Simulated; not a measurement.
# Ca2Mn2Bi4, PBE: a self-consistent calculation at fixed positions

Program: an electronic-structure code (development build), plane waves with its own PAW datasets. The cell is strained, with displaced atoms. It was generated, and needn't be a real material.

## Input

Lengths are in Å, energies in eV and positions fractional. Keys for the starting density, mixing and convergence are left out.

```yaml
crystal:
  lattice:
    - [4.558224, 0.053327, -0.023597]
    - [0.053327, 4.431438, -0.04008]
    - [-0.058101, -0.098686, 11.180759]
  atoms:
    - { symbol: Ca, position: [0.983947, 0.498737, 0.730946] }
    - { symbol: Ca, position: [0.494922, 0.00325, 0.281374] }
    - { symbol: Mn, position: [0.017723, 0.004742, 0.998213] }
    - { symbol: Mn, position: [0.471165, 0.493387, 0.989375] }
    - { symbol: Bi, position: [0.991204, 0.998208, 0.502398] }
    - { symbol: Bi, position: [0.530179, 0.498019, 0.509729] }
    - { symbol: Bi, position: [0.035959, 0.528095, 0.151066] }
    - { symbol: Bi, position: [0.523501, 0.976247, 0.823814] }
kpoints:
  mp_grid: { grid: [4, 4, 2], shift: [0.0, 0.5, 0.0] }
magnetization:
  spin_polarized: false
scf:
  occupations: { method: fermi_dirac }
  lower_state_search: "off"
hamiltonian:
  pseudopotentials: { kind: paw }
  xc: pbe
basis:
  ecutwfc: 420
```

## Result

- Free energy: -61016.5455 eV per cell, -7627.0682 eV per atom (its zero depends on the PAW datasets)
- Energy extrapolated to zero smearing: -61016.3469 eV per cell
- Valence electrons: 110
- k-points at the start of the run: 16
- Spin: not polarised

Electrons near each atom are the smooth valence density's integral over a sphere (radii in Å: Ca 1.40, Mn 1.40, Bi 1.40). The spheres may overlap, only waves up to 11 Å⁻¹ are summed, and the values aren't ionic charges.

| Atom | Electrons |
|---|---|
| Ca 1 | 8.42 |
| Ca 2 | 8.37 |
| Mn 3 | 14.06 |
| Mn 4 | 14.07 |
| Bi 5 | 12.91 |
| Bi 6 | 12.92 |
| Bi 7 | 12.94 |
| Bi 8 | 12.90 |

Long-wave Fourier components of the smooth valence density, as its integral over the cell times exp(-iG·r), in electrons:

| h k l | d, Å | Re | Im |
|---|---|---|---|
| 0 0 1 | 11.179 | 12.4 | 3.50 |
| 0 0 2 | 5.590 | 24.4 | -0.37 |
| 1 0 0 | 4.557 | 0.14 | -1.33 |
| 0 1 0 | 4.430 | 0.02 | 2.44 |
| 1 0 -1 | 4.235 | 6.07 | -1.85 |
| 1 0 1 | 4.205 | -2.41 | -11.9 |
| 0 1 -1 | 4.144 | -1.94 | -1.74 |
| 0 1 1 | 4.094 | -1.81 | 3.59 |
| 0 0 3 | 3.726 | -8.77 | -0.39 |
| 1 0 -2 | 3.550 | 5.01 | 18.6 |
| 1 0 2 | 3.515 | 0.42 | -21.7 |
| 0 1 -2 | 3.502 | -2.56 | -21.3 |
| 0 1 2 | 3.442 | -1.47 | 17.0 |
| 1 1 0 | 3.215 | 10.1 | 2.54 |

This state isn't known to be the ground state.
